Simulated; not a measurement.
# B4N4S4Lu2, r2SCAN: a self-consistent calculation at fixed positions

Program: an electronic-structure code (development build), plane waves with its own PAW datasets. The cell is a known structure type with other elements put in, at an estimated volume. It was generated, and needn't be a real material.

## Input

Lengths are in Å, energies in eV and positions fractional. Keys for the starting density, mixing and convergence are left out.

```yaml
crystal:
  lattice:
    - [4.865393, 3.2818, 0.0]
    - [4.865393, -3.2818, 0.0]
    - [0.345105, 0.0, -8.132235]
  atoms:
    - { symbol: B, position: [0.5198, 0.2412, 0.3972] }
    - { symbol: B, position: [0.7588, 0.4802, 0.1028] }
    - { symbol: B, position: [0.4802, 0.7588, 0.6028] }
    - { symbol: B, position: [0.2412, 0.5198, 0.8972] }
    - { symbol: "N", position: [0.7204, 0.1626, 0.4471] }
    - { symbol: "N", position: [0.8374, 0.2796, 0.0529] }
    - { symbol: "N", position: [0.2796, 0.8374, 0.5529] }
    - { symbol: "N", position: [0.1626, 0.7204, 0.9471] }
    - { symbol: S, position: [0.1519, 0.2587, 0.3261] }
    - { symbol: S, position: [0.7413, 0.8481, 0.1739] }
    - { symbol: S, position: [0.8481, 0.7413, 0.6739] }
    - { symbol: S, position: [0.2587, 0.1519, 0.8261] }
    - { symbol: Lu, position: [0.10479, 0.89521, 0.25] }
    - { symbol: Lu, position: [0.89521, 0.10479, 0.75] }
kpoints:
  mp_grid: { grid: [4, 4, 3], shift: [0.0, 0.0, 0.5] }
magnetization:
  spin_polarized: false
scf:
  occupations: { method: fermi_dirac, width: 0.0645 }
  lower_state_search: "off"
hamiltonian:
  pseudopotentials: { kind: paw }
  xc: r2scan
basis:
  ecutwfc: 500
```

## Result

- Free energy: -35271.1045 eV per cell, -2519.3646 eV per atom (its zero depends on the PAW datasets)
- Energy extrapolated to zero smearing: -35271.0338 eV per cell
- Valence electrons: 106
- k-points at the start of the run: 17
- Spin: not polarised

Electrons near each atom are the smooth valence density's integral over a sphere (radii in Å: B 1.15, N 1.02, S 1.32, Lu 1.40). The spheres may overlap, only waves up to 11 Å⁻¹ are summed, and the values aren't ionic charges.

| Atom | Electrons |
|---|---|
| B 1 | 3.88 |
| B 2 | 3.88 |
| B 3 | 3.88 |
| B 4 | 3.88 |
| N 5 | 5.20 |
| N 6 | 5.20 |
| N 7 | 5.20 |
| N 8 | 5.20 |
| S 9 | 5.25 |
| S 10 | 5.25 |
| S 11 | 5.25 |
| S 12 | 5.25 |
| Lu 13 | 22.87 |
| Lu 14 | 22.87 |

Long-wave Fourier components of the smooth valence density, as its integral over the cell times exp(-iG·r), in electrons:

| h k l | d, Å | Re | Im |
|---|---|---|---|
| 0 1 0 | 5.440 | 38.1 | 0.00 |
| 1 0 0 | 5.440 | 38.1 | 0.00 |
| 1 1 0 | 4.861 | 40.5 | 0.00 |
| 0 1 1 | 4.572 | 8.96 | 0.00 |
| 1 0 1 | 4.572 | -8.96 | 0.00 |
| 1 0 -1 | 4.473 | 22.3 | 0.00 |
| 0 1 -1 | 4.473 | -22.3 | 0.00 |
| 0 0 2 | 4.066 | -32.8 | 0.00 |
| 0 1 2 | 3.295 | -18.7 | 0.00 |
| 1 0 2 | 3.295 | -18.7 | 0.00 |
| 1 -1 0 | 3.282 | 3.42 | 0.00 |
| 1 0 -2 | 3.220 | -39.1 | 0.00 |
| 0 1 -2 | 3.220 | -39.1 | 0.00 |
| 1 1 2 | 3.186 | -26.8 | 0.00 |

This state isn't known to be the ground state.
